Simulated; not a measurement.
# B2Ru3Er, LDA: a self-consistent calculation at fixed positions

Program: an electronic-structure code (development build), plane waves with its own PAW datasets. The cell matches entry 1510672 of the Crystallography Open Database, at 1.034 times its volume per atom.

## Input

Lengths are in Å, energies in eV and positions fractional. Keys for the starting density, mixing and convergence are left out.

```yaml
crystal:
  lattice:
    - [5.52801114, 0.0, 0.0]
    - [-2.76400557, 4.78739719, 0.0]
    - [0.0, 0.0, 3.0506694]
  atoms:
    - { symbol: B, position: [0.3333, 0.6667, 0.0] }
    - { symbol: B, position: [0.6666, 0.3333, 0.0] }
    - { symbol: Ru, position: [0.5, 0.0, 0.5] }
    - { symbol: Ru, position: [0.5, 0.5, 0.5] }
    - { symbol: Ru, position: [0.0, 0.5, 0.5] }
    - { symbol: Er, position: [0.0, 0.0, 0.0] }
kpoints:
  mp_grid: { grid: [4, 4, 6], shift: [0.0, 0.0, 0.0] }
magnetization:
  spin_polarized: false
scf:
  occupations: { method: fermi_dirac }
  lower_state_search: "off"
hamiltonian:
  pseudopotentials: { kind: paw }
  xc: lda
basis:
  ecutwfc: 420
```

## Result

- Free energy: -29438.5268 eV per cell, -4906.4211 eV per atom (its zero depends on the PAW datasets)
- Energy extrapolated to zero smearing: -29438.2136 eV per cell
- Valence electrons: 76
- k-points at the start of the run: 28
- Spin: not polarised

Electrons near each atom are the smooth valence density's integral over a sphere (radii in Å: B 1.15, Ru 1.40, Er 1.40). The spheres may overlap, only waves up to 11 Å⁻¹ are summed, and the values aren't ionic charges.

| Atom | Electrons |
|---|---|
| B 1 | 3.08 |
| B 2 | 3.08 |
| Ru 3 | 15.44 |
| Ru 4 | 15.44 |
| Ru 5 | 15.44 |
| Er 6 | 20.06 |

Long-wave Fourier components of the smooth valence density, as its integral over the cell times exp(-iG·r), in electrons:

| h k l | d, Å | Re | Im |
|---|---|---|---|
| 1 0 0 | 4.787 | 3.08 | 0.00 |
| 1 -1 0 | 4.787 | 3.08 | 0.00 |
| 0 1 0 | 4.787 | 3.08 | 0.00 |
| 0 0 1 | 3.051 | -11.8 | 0.00 |
| 2 -1 0 | 2.764 | 7.04 | 0.00 |
| 1 1 0 | 2.764 | 7.04 | 0.00 |
| 1 -2 0 | 2.764 | 7.04 | 0.00 |
| 1 0 1 | 2.573 | 20.2 | 0.00 |
| 1 0 -1 | 2.573 | 20.2 | 0.00 |
| 1 -1 1 | 2.573 | 20.2 | 0.00 |
| 1 -1 -1 | 2.573 | 20.2 | 0.00 |
| 0 1 1 | 2.573 | 20.2 | 0.00 |
| 0 1 -1 | 2.573 | 20.2 | 0.00 |
| 2 0 0 | 2.394 | 33.8 | 0.00 |

This state isn't known to be the ground state.
